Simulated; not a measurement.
# PC, PBE: a self-consistent calculation at fixed positions

Program: an electronic-structure code (development build), plane waves with its own PAW datasets. The system is an isolated atom, molecule or cluster in a periodic box.

## Input

Lengths are in Å, energies in eV and positions fractional. Keys for the starting density, mixing and convergence are left out.

```yaml
crystal:
  lattice:
    - [10.59899, 0.0, 0.0]
    - [0.0, 10.669431, 0.0]
    - [0.0, 0.0, 10.027531]
  atoms:
    - { symbol: P, position: [0.44834426, 0.447092245, 0.50438537], spin: 1.0 }
    - { symbol: C, position: [0.55165574, 0.552907755, 0.49561463] }
kpoints:
  mp_grid: { grid: [1, 1, 1], shift: [0.0, 0.0, 0.0] }
magnetization:
  spin_polarized: true
scf:
  occupations: { method: fermi_dirac }
hamiltonian:
  pseudopotentials: { kind: paw }
  xc: pbe
basis:
  ecutwfc: 420
```

## Result

- Free energy: -1001.1490 eV per cell, -500.5745 eV per atom (its zero depends on the PAW datasets)
- Energy extrapolated to zero smearing: -1001.1475 eV per cell
- Valence electrons: 9
- k-points at the start of the run: 1
- Spin: collinear
- Total spin moment of the cell: about 1.0 μB

Electrons near each atom are the smooth valence density's integral over a sphere (radii in Å: P 1.39, C 1.06). The spheres may overlap, only waves up to 11 Å⁻¹ are summed, and the values aren't ionic charges. The spin moments are the program's own, from other spheres that don't overlap.

| Atom | Electrons | Spin moment, μB |
|---|---|---|
| P 1 | 4.79 | 0.03 |
| C 2 | 3.56 | 0.44 |

Long-wave Fourier components of the smooth valence density, as its integral over the cell times exp(-iG·r), in electrons:

| h k l | d, Å | Re | Im |
|---|---|---|---|
| 0 1 0 | 10.669 | -7.96 | -0.17 |
| 1 0 0 | 10.599 | -7.98 | -0.17 |
| 0 0 1 | 10.027 | -8.30 | 0.01 |
| 1 1 0 | 7.519 | 6.32 | 0.23 |
| 1 -1 0 | 7.519 | 7.80 | 0.00 |
| 0 1 1 | 7.307 | 7.41 | 0.11 |
| 0 1 -1 | 7.307 | 7.29 | 0.13 |
| 1 0 1 | 7.284 | 7.42 | 0.11 |
| 1 0 -1 | 7.284 | 7.30 | 0.13 |
| 1 1 1 | 6.016 | -5.95 | -0.13 |
| 1 1 -1 | 6.016 | -5.73 | -0.14 |
| 1 -1 1 | 6.016 | -7.21 | 0.01 |
| 1 -1 -1 | 6.016 | -7.21 | 0.00 |
| 0 2 0 | 5.335 | 5.48 | 0.08 |

This state isn't known to be the ground state.
